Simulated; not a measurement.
# ZnC, r2SCAN: a self-consistent calculation at fixed positions

Program: an electronic-structure code (development build), plane waves with its own PAW datasets. The cell is a known structure type with other elements put in, at an estimated volume. It was generated, and needn't be a real material.

## Input

Lengths are in Å, energies in eV and positions fractional. Keys for the starting density, mixing and convergence are left out.

```yaml
crystal:
  lattice:
    - [2.718853, 0.0, 0.0]
    - [0.0, 2.718853, 0.0]
    - [0.0, 0.0, 2.718853]
  atoms:
    - { symbol: Zn, position: [0.5, 0.5, 0.5] }
    - { symbol: C, position: [0.0, 0.0, 0.0] }
kpoints:
  mp_grid: { grid: [7, 7, 7], shift: [0.5, 0.5, 0.5] }
magnetization:
  spin_polarized: false
scf:
  occupations: { method: cold, width: 0.1276 }
  lower_state_search: "off"
hamiltonian:
  pseudopotentials: { kind: paw }
  xc: r2scan
basis:
  ecutwfc: 500
```

## Result

- Free energy: -3573.5203 eV per cell, -1786.7602 eV per atom (its zero depends on the PAW datasets)
- Energy extrapolated to zero smearing: -3573.5206 eV per cell
- Valence electrons: 16
- k-points at the start of the run: 20
- Spin: not polarised

Electrons near each atom are the smooth valence density's integral over a sphere (radii in Å: Zn 1.40, C 1.06). The spheres may overlap, only waves up to 11 Å⁻¹ are summed, and the values aren't ionic charges.

| Atom | Electrons |
|---|---|
| Zn 1 | 11.56 |
| C 2 | 3.49 |

Long-wave Fourier components of the smooth valence density, as its integral over the cell times exp(-iG·r), in electrons:

| h k l | d, Å | Re | Im |
|---|---|---|---|
| 0 0 1 | 2.719 | -5.90 | 0.00 |
| 0 1 0 | 2.719 | -5.90 | 0.00 |
| 1 0 0 | 2.719 | -5.90 | 0.00 |
| 0 1 1 | 1.923 | 7.20 | 0.00 |
| 0 1 -1 | 1.923 | 7.20 | 0.00 |
| 1 0 1 | 1.923 | 7.20 | 0.00 |
| 1 0 -1 | 1.923 | 7.20 | 0.00 |
| 1 1 0 | 1.923 | 7.20 | 0.00 |
| 1 -1 0 | 1.923 | 7.20 | 0.00 |
| 1 1 1 | 1.570 | -4.68 | 0.00 |
| 1 1 -1 | 1.570 | -4.68 | 0.00 |
| 1 -1 1 | 1.570 | -4.68 | 0.00 |
| 1 -1 -1 | 1.570 | -4.68 | 0.00 |
| 0 0 2 | 1.359 | 4.61 | 0.00 |

This state isn't known to be the ground state.
